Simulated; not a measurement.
# TeO2Ce2, PBE: a self-consistent calculation at fixed positions

Program: an electronic-structure code (development build), plane waves with its own PAW datasets. The cell is a known structure type with other elements put in, then strained and with its atoms displaced. It was generated, and needn't be a real material.

## Input

Lengths are in Å, energies in eV and positions fractional. Keys for the starting density, mixing and convergence are left out.

```yaml
crystal:
  lattice:
    - [0.012753, 4.014122, 0.007184]
    - [4.056106, 0.012753, -0.001106]
    - [2.036181, 2.002056, -6.422947]
  atoms:
    - { symbol: Te, position: [0.970681, 0.999977, 0.011039] }
    - { symbol: O, position: [0.252271, 0.740807, 0.501314] }
    - { symbol: O, position: [0.762445, 0.283019, 0.494463] }
    - { symbol: Ce, position: [0.343018, 0.320378, 0.314276] }
    - { symbol: Ce, position: [0.65734, 0.660538, 0.680838] }
kpoints:
  mp_grid: { grid: [5, 5, 3], shift: [0.0, 0.0, 0.0] }
magnetization:
  spin_polarized: false
scf:
  occupations: { method: fermi_dirac }
  lower_state_search: "off"
hamiltonian:
  pseudopotentials: { kind: paw }
  xc: pbe
basis:
  ecutwfc: 420
```

## Result

- Free energy: -21275.0869 eV per cell, -4255.0174 eV per atom (its zero depends on the PAW datasets)
- Energy extrapolated to zero smearing: -21274.8254 eV per cell
- Valence electrons: 52
- k-points at the start of the run: 38
- Spin: not polarised

Electrons near each atom are the smooth valence density's integral over a sphere (radii in Å: Te 1.40, O 0.95, Ce 1.40). The spheres may overlap, only waves up to 11 Å⁻¹ are summed, and the values aren't ionic charges.

| Atom | Electrons |
|---|---|
| Te 1 | 14.19 |
| O 2 | 5.72 |
| O 3 | 5.72 |
| Ce 4 | 9.42 |
| Ce 5 | 9.42 |

Long-wave Fourier components of the smooth valence density, as the integral over the cell of the density times exp(-iG·r), in electrons:

| h k l | d, Å | Re | Im |
|---|---|---|---|
| 0 0 1 | 6.426 | -5.02 | -1.26 |
| 0 1 1 | 3.869 | 4.70 | -1.46 |
| 0 1 0 | 3.867 | 3.84 | -0.28 |
| 1 0 0 | 3.835 | 4.42 | 2.09 |
| 1 0 1 | 3.828 | 4.26 | 1.23 |
| 0 0 2 | 3.213 | 12.5 | -1.35 |
| 0 1 2 | 2.946 | 17.1 | -0.45 |
| 0 1 -1 | 2.945 | 19.6 | 0.91 |
| 1 0 -1 | 2.934 | 17.3 | 2.20 |
| 1 0 2 | 2.924 | 17.9 | 0.68 |
| 1 1 1 | 2.862 | 8.75 | 2.60 |
| 1 -1 0 | 2.844 | 8.44 | 0.87 |
| 1 1 0 | 2.617 | 12.8 | 0.31 |
| 1 1 2 | 2.612 | 13.8 | -0.62 |

This state isn't known to be the ground state. Spin polarisation was switched off, and a magnetic state may lie much lower.
